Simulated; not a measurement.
# Bi2Mg2Ba, PBE0 with spin-orbit coupling: a self-consistent calculation at fixed positions

Program: an electronic-structure code (development build), plane waves with its own PAW datasets. The cell is strained, with displaced atoms. It was generated, and needn't be a real material.

## Input

Lengths are in Å, energies in eV and positions fractional. Keys for the starting density, mixing and convergence are left out.

```yaml
crystal:
  lattice:
    - [2.475308, 4.322711, -0.048466]
    - [-2.551364, 4.366621, -0.04408]
    - [-0.007419, -0.090371, 8.604421]
  atoms:
    - { symbol: Bi, position: [0.34048, 0.394695, 0.230932] }
    - { symbol: Bi, position: [0.653334, 0.670416, 0.7381] }
    - { symbol: Mg, position: [0.406181, 0.211438, 0.637596] }
    - { symbol: Mg, position: [0.636593, 0.697575, 0.403921] }
    - { symbol: Ba, position: [0.931488, 0.113073, 0.999667] }
kpoints:
  mp_grid: { grid: [3, 3, 1], shift: [0, 0, 0] }
magnetization:
  noncollinear: true
  spin_orbit: true
scf:
  occupations: { method: fermi_dirac }
hamiltonian:
  pseudopotentials: { kind: paw_fr }
  xc: pbe0
basis:
  ecutwfc: 420
```

## Result

The hybrid ran on the mesh above. Its free energy and density were then corrected to a 4×4×2 mesh, by adding the change that a PBE run showed between the two meshes.

- Free energy: -34621.6982 eV per cell, -6924.3396 eV per atom (its zero depends on the PAW datasets)
- Valence electrons: 60
- k-points at the start of the run: 5
- Spin: spinor wavefunctions, with every site's spin moment under 0.01 μB

Electrons near each atom are the smooth valence density's integral over a sphere (radii in Å: Bi 1.40, Mg 1.40, Ba 1.40). The spheres may overlap, only waves up to 11 Å⁻¹ are summed, and the values aren't ionic charges.

| Atom | Electrons |
|---|---|
| Bi 1 | 12.97 |
| Bi 2 | 13.09 |
| Mg 3 | 8.83 |
| Mg 4 | 8.72 |
| Ba 5 | 7.34 |

Long-wave Fourier components of the smooth valence density, as the integral over the cell of the density times exp(-iG·r), in electrons:

| h k l | d, Å | Re | Im |
|---|---|---|---|
| 0 0 1 | 8.603 | -4.71 | 1.80 |
| 0 1 0 | 4.384 | -10.3 | -0.97 |
| 1 1 0 | 4.343 | -10.5 | -1.97 |
| 1 0 0 | 4.318 | -18.9 | 3.72 |
| 0 0 2 | 4.301 | -14.1 | -4.58 |
| 0 1 -1 | 3.920 | 9.24 | -11.9 |
| 1 1 -1 | 3.911 | 0.70 | 8.39 |
| 0 1 1 | 3.892 | -1.09 | 0.06 |
| 1 0 -1 | 3.878 | 22.7 | 0.78 |
| 1 1 1 | 3.845 | 22.9 | -3.05 |
| 1 0 1 | 3.840 | 2.64 | -3.97 |
| 1 1 -2 | 3.089 | -3.97 | -7.24 |
| 0 1 -2 | 3.084 | 24.9 | 0.68 |
| 1 0 -2 | 3.066 | 20.9 | 0.71 |

This state isn't known to be the ground state.
